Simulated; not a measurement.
# Pd3Gd3Cd3, PBE: a self-consistent calculation at fixed positions

Program: an electronic-structure code (development build), plane waves with its own PAW datasets. The cell is a known structure type with other elements put in, then strained and with its atoms displaced. It was generated, and needn't be a real material.

## Input

Lengths are in Å, energies in eV and positions fractional. Keys for the starting density, mixing and convergence are left out.

```yaml
crystal:
  lattice:
    - [8.010024, 0.007435, -0.033364]
    - [-3.998573, 6.922656, -0.019141]
    - [-0.017974, -0.022285, 4.311519]
  atoms:
    - { symbol: Pd, position: [0.330643, 0.66978, 0.479338] }
    - { symbol: Pd, position: [0.664109, 0.320061, 0.52469] }
    - { symbol: Gd, position: [0.404602, 0.981721, 0.976608] }
    - { symbol: Gd, position: [0.594913, 0.600195, 0.000308] }
    - { symbol: Gd, position: [0.99158, 0.396219, 0.983952] }
    - { symbol: Pd, position: [0.975216, 0.996023, 0.000493] }
    - { symbol: Cd, position: [0.763298, 0.015921, 0.532025] }
    - { symbol: Cd, position: [0.231903, 0.236574, 0.480332] }
    - { symbol: Cd, position: [0.995378, 0.765447, 0.479277] }
kpoints:
  mp_grid: { grid: [3, 3, 4], shift: [0.5, 0.0, 0.5] }
magnetization:
  spin_polarized: false
scf:
  occupations: { method: fermi_dirac }
  lower_state_search: "off"
hamiltonian:
  pseudopotentials: { kind: paw }
  xc: pbe
basis:
  ecutwfc: 420
```

## Result

- Free energy: -73662.6450 eV per cell, -8184.7383 eV per atom (its zero depends on the PAW datasets)
- Energy extrapolated to zero smearing: -73661.2507 eV per cell
- Valence electrons: 168
- k-points at the start of the run: 18
- Spin: not polarised

Electrons near each atom are the smooth valence density's integral over a sphere (radii in Å: Pd 1.40, Gd 1.40, Cd 1.40). The spheres may overlap, only waves up to 11 Å⁻¹ are summed, and the values aren't ionic charges.

| Atom | Electrons |
|---|---|
| Pd 1 | 17.15 |
| Pd 2 | 17.14 |
| Gd 3 | 15.73 |
| Gd 4 | 15.72 |
| Gd 5 | 15.73 |
| Pd 6 | 17.24 |
| Cd 7 | 18.77 |
| Cd 8 | 18.68 |
| Cd 9 | 18.69 |

Long-wave Fourier components of the smooth valence density, as its integral over the cell times exp(-iG·r), in electrons:

| h k l | d, Å | Re | Im |
|---|---|---|---|
| 1 0 0 | 6.939 | 11.4 | 3.70 |
| 1 -1 0 | 6.929 | 7.45 | 5.21 |
| 0 1 0 | 6.926 | 13.4 | -0.39 |
| 0 0 1 | 4.311 | -22.5 | 2.75 |
| 2 -1 0 | 4.005 | 14.6 | -1.28 |
| 1 1 0 | 4.003 | 15.1 | 3.21 |
| 1 -2 0 | 3.997 | 7.37 | 3.37 |
| 1 0 -1 | 3.683 | 7.85 | 5.19 |
| 0 1 -1 | 3.677 | -3.87 | -0.01 |
| 1 -1 -1 | 3.664 | 4.18 | 7.80 |
| 1 -1 1 | 3.657 | 1.02 | -2.31 |
| 0 1 1 | 3.643 | 4.85 | 6.76 |
| 1 0 1 | 3.642 | -6.51 | 0.32 |
| 2 0 0 | 3.470 | 5.50 | 4.82 |

This state isn't known to be the ground state.
